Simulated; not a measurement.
# BIr, LDA with spin-orbit coupling: a self-consistent calculation at fixed positions

Program: an electronic-structure code (development build), plane waves with its own PAW datasets. The cell is a known structure type with other elements put in, then strained and with its atoms displaced. It was generated, and needn't be a real material.

## Input

Lengths are in Å, energies in eV and positions fractional. Keys for the starting density, mixing and convergence are left out.

```yaml
crystal:
  lattice:
    - [2.479746, 0.012464, 0.014584]
    - [0.012464, 2.523419, -0.002756]
    - [0.014584, -0.002756, 2.519774]
  atoms:
    - { symbol: B, position: [0.477002, 0.474572, 0.507151] }
    - { symbol: Ir, position: [0.0082, 0.957245, 0.016972], spin: 1, spin_axis: [0.00579, -0.00109, 0.99998] }
kpoints:
  mp_grid: { grid: [7, 7, 7], shift: [0.0, 0.0, 0.0] }
magnetization:
  noncollinear: true
  spin_orbit: true
scf:
  occupations: { method: fermi_dirac }
hamiltonian:
  pseudopotentials: { kind: paw_fr }
  xc: lda
basis:
  ecutwfc: 420
```

## Result

- Free energy: -11842.0531 eV per cell, -5921.0266 eV per atom (its zero depends on the PAW datasets)
- Energy extrapolated to zero smearing: -11842.0494 eV per cell
- Valence electrons: 20
- k-points at the start of the run: 343
- Spin: spinor wavefunctions, with every site's spin moment under 0.01 μB

Electrons near each atom are the smooth valence density's integral over a sphere (radii in Å: B 1.15, Ir 1.40). The spheres may overlap, only waves up to 11 Å⁻¹ are summed, and the values aren't ionic charges.

| Atom | Electrons |
|---|---|
| B 1 | 3.83 |
| Ir 2 | 17.59 |

Long-wave Fourier components of the smooth valence density, as its integral over the cell times exp(-iG·r), in electrons:

| h k l | d, Å | Re | Im |
|---|---|---|---|
| 0 1 0 | 2.523 | 6.89 | 2.03 |
| 0 0 1 | 2.520 | 7.12 | -0.83 |
| 1 0 0 | 2.479 | 7.03 | -0.58 |
| 0 1 -1 | 1.785 | 4.50 | 1.71 |
| 0 1 1 | 1.781 | 4.72 | 0.76 |
| 1 0 1 | 1.778 | 4.71 | -0.67 |
| 1 1 0 | 1.778 | 4.65 | 1.06 |
| 1 -1 0 | 1.760 | 4.42 | -1.37 |
| 1 0 -1 | 1.757 | 4.61 | 0.30 |
| 1 1 1 | 1.457 | 2.58 | 0.28 |
| 1 -1 1 | 1.450 | 2.33 | -1.07 |
| 1 1 -1 | 1.448 | 2.42 | 0.81 |
| 1 -1 -1 | 1.436 | 2.44 | -0.54 |
| 0 2 0 | 1.262 | 1.22 | 0.73 |

This state isn't known to be the ground state.
